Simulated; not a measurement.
# BaTiO3, HSE06: a self-consistent calculation at fixed positions

Program: an electronic-structure code (development build), plane waves with its own PAW datasets. The cell matches entry 2100859 of the Crystallography Open Database, at 0.960 times its volume per atom.

## Input

Lengths are in Å, energies in eV and positions fractional. Keys for the starting density, mixing and convergence are left out.

```yaml
crystal:
  lattice:
    - [3.94621626, 0.0, 0.0]
    - [0.0, 3.94621626, 0.0]
    - [0.0, 0.0, 3.96417244]
  atoms:
    - { symbol: Ba, position: [0.0, 0.0, 0.0] }
    - { symbol: Ti, position: [0.5, 0.5, 0.49], spin: 1.0 }
    - { symbol: O, position: [0.5, 0.5, 0.019] }
    - { symbol: O, position: [0.5, 0.0, 0.517] }
    - { symbol: O, position: [0.0, 0.5, 0.517] }
kpoints:
  mp_grid: { grid: [3, 3, 3], shift: [0, 0, 0] }
magnetization:
  spin_polarized: true
scf:
  occupations: { method: fermi_dirac }
hamiltonian:
  pseudopotentials: { kind: paw }
  xc: hse06
basis:
  ecutwfc: 420
```

## Result

The hybrid ran on the mesh above. Its free energy and density were then corrected to a 5×5×5 mesh, by adding the change that a PBE run showed between the two meshes.

- Free energy: -10163.4618 eV per cell, -2032.6924 eV per atom (its zero depends on the PAW datasets)
- Valence electrons: 40
- k-points at the start of the run: 6
- Spin: collinear, with every site's spin moment under 0.01 μB

Electrons near each atom are the smooth valence density's integral over a sphere (radii in Å: Ba 1.40, Ti 1.40, O 0.95). The spheres may overlap, only waves up to 11 Å⁻¹ are summed, and the values aren't ionic charges.

| Atom | Electrons |
|---|---|
| Ba 1 | 7.46 |
| Ti 2 | 11.86 |
| O 3 | 5.78 |
| O 4 | 5.78 |
| O 5 | 5.78 |

Long-wave Fourier components of the smooth valence density, as its integral over the cell times exp(-iG·r), in electrons:

| h k l | d, Å | Re | Im |
|---|---|---|---|
| 0 0 1 | 3.964 | -8.44 | -0.07 |
| 0 1 0 | 3.946 | -8.47 | 0.00 |
| 1 0 0 | 3.946 | -8.47 | 0.00 |
| 0 1 1 | 2.797 | 5.36 | 0.96 |
| 0 1 -1 | 2.797 | 5.36 | -0.96 |
| 1 0 1 | 2.797 | 5.36 | 0.96 |
| 1 0 -1 | 2.797 | 5.36 | -0.96 |
| 1 1 0 | 2.790 | 5.31 | 0.00 |
| 1 -1 0 | 2.790 | 5.31 | 0.00 |
| 1 1 1 | 2.282 | 6.96 | -1.57 |
| 1 1 -1 | 2.282 | 6.96 | 1.57 |
| 1 -1 1 | 2.282 | 6.96 | -1.57 |
| 1 -1 -1 | 2.282 | 6.96 | 1.57 |
| 0 0 2 | 1.982 | 14.3 | -1.44 |

This state isn't known to be the ground state. A hybrid can settle in a wrong state on a partly filled d or f shell, so these values are doubtful.
